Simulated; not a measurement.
# Fe4O6, a composed functional: a self-consistent calculation at fixed positions

Program: an electronic-structure code (development build), plane waves with its own PAW datasets. The cell is strained, with displaced atoms. It was generated, and needn't be a real material.

## Input

Lengths are in Å, energies in eV and positions fractional. Keys for the starting density, mixing and convergence are left out.

```yaml
crystal:
  lattice:
    - [2.390877, 4.114866, -0.050294]
    - [-2.475822, 4.163909, -0.018654]
    - [-0.000421, -2.795745, 4.516009]
  atoms:
    - { symbol: Fe, position: [0.355831, 0.373034, 0.056743] }
    - { symbol: Fe, position: [0.151731, 0.147295, 0.439529] }
    - { symbol: Fe, position: [0.634745, 0.644036, 0.925871] }
    - { symbol: Fe, position: [0.856207, 0.85258, 0.559667] }
    - { symbol: O, position: [0.545489, 0.924107, 0.734523] }
    - { symbol: O, position: [0.264576, 0.542014, 0.77304] }
    - { symbol: O, position: [0.961751, 0.240818, 0.745702] }
    - { symbol: O, position: [0.458972, 0.043376, 0.249609] }
    - { symbol: O, position: [0.73551, 0.441186, 0.249845] }
    - { symbol: O, position: [0.063881, 0.74085, 0.247241] }
kpoints:
  mp_grid: { grid: [5, 5, 4], shift: [0.5, 0.0, 0.5] }
magnetization:
  spin_polarized: false
scf:
  occupations: { method: methfessel_paxton, width: 0.0434 }
  lower_state_search: "off"
hamiltonian:
  pseudopotentials: { kind: paw }
  xc: { exchange: { b88: 0.46, pbe: 0.54 }, correlation: pbe }
basis:
  ecutwfc: 420
```

## Result

- Free energy: -21338.6317 eV per cell, -2133.8632 eV per atom (its zero depends on the PAW datasets)
- Energy extrapolated to zero smearing: -21338.6315 eV per cell
- Valence electrons: 100
- k-points at the start of the run: 50
- Spin: not polarised

Electrons near each atom are the smooth valence density's integral over a sphere (radii in Å: Fe 1.40, O 0.95). The spheres may overlap, only waves up to 11 Å⁻¹ are summed, and the values aren't ionic charges.

| Atom | Electrons |
|---|---|
| Fe 1 | 17.27 |
| Fe 2 | 16.63 |
| Fe 3 | 16.80 |
| Fe 4 | 16.48 |
| O 5 | 5.70 |
| O 6 | 5.79 |
| O 7 | 5.71 |
| O 8 | 5.68 |
| O 9 | 5.75 |
| O 10 | 5.70 |

Long-wave Fourier components of the smooth valence density, as its integral over the cell times exp(-iG·r), in electrons:

| h k l | d, Å | Re | Im |
|---|---|---|---|
| 0 0 1 | 4.492 | -0.19 | 1.18 |
| 0 1 0 | 4.042 | -1.66 | 1.39 |
| 1 1 -1 | 3.974 | 1.29 | 2.23 |
| 1 0 0 | 3.951 | -2.14 | -1.50 |
| 0 1 -1 | 3.579 | -18.2 | 0.96 |
| 1 0 -1 | 3.570 | -16.9 | -0.87 |
| 1 1 0 | 3.501 | -13.3 | -0.46 |
| 0 1 1 | 2.640 | -35.2 | 0.13 |
| 1 1 -2 | 2.634 | -31.8 | 2.52 |
| 1 0 1 | 2.593 | -32.6 | -1.67 |
| 1 -1 0 | 2.433 | 29.6 | 2.30 |
| 1 2 -1 | 2.421 | 27.9 | -4.63 |
| 2 1 -1 | 2.379 | 28.4 | -1.64 |
| 1 0 -2 | 2.282 | -0.23 | -0.09 |

This state isn't known to be the ground state.
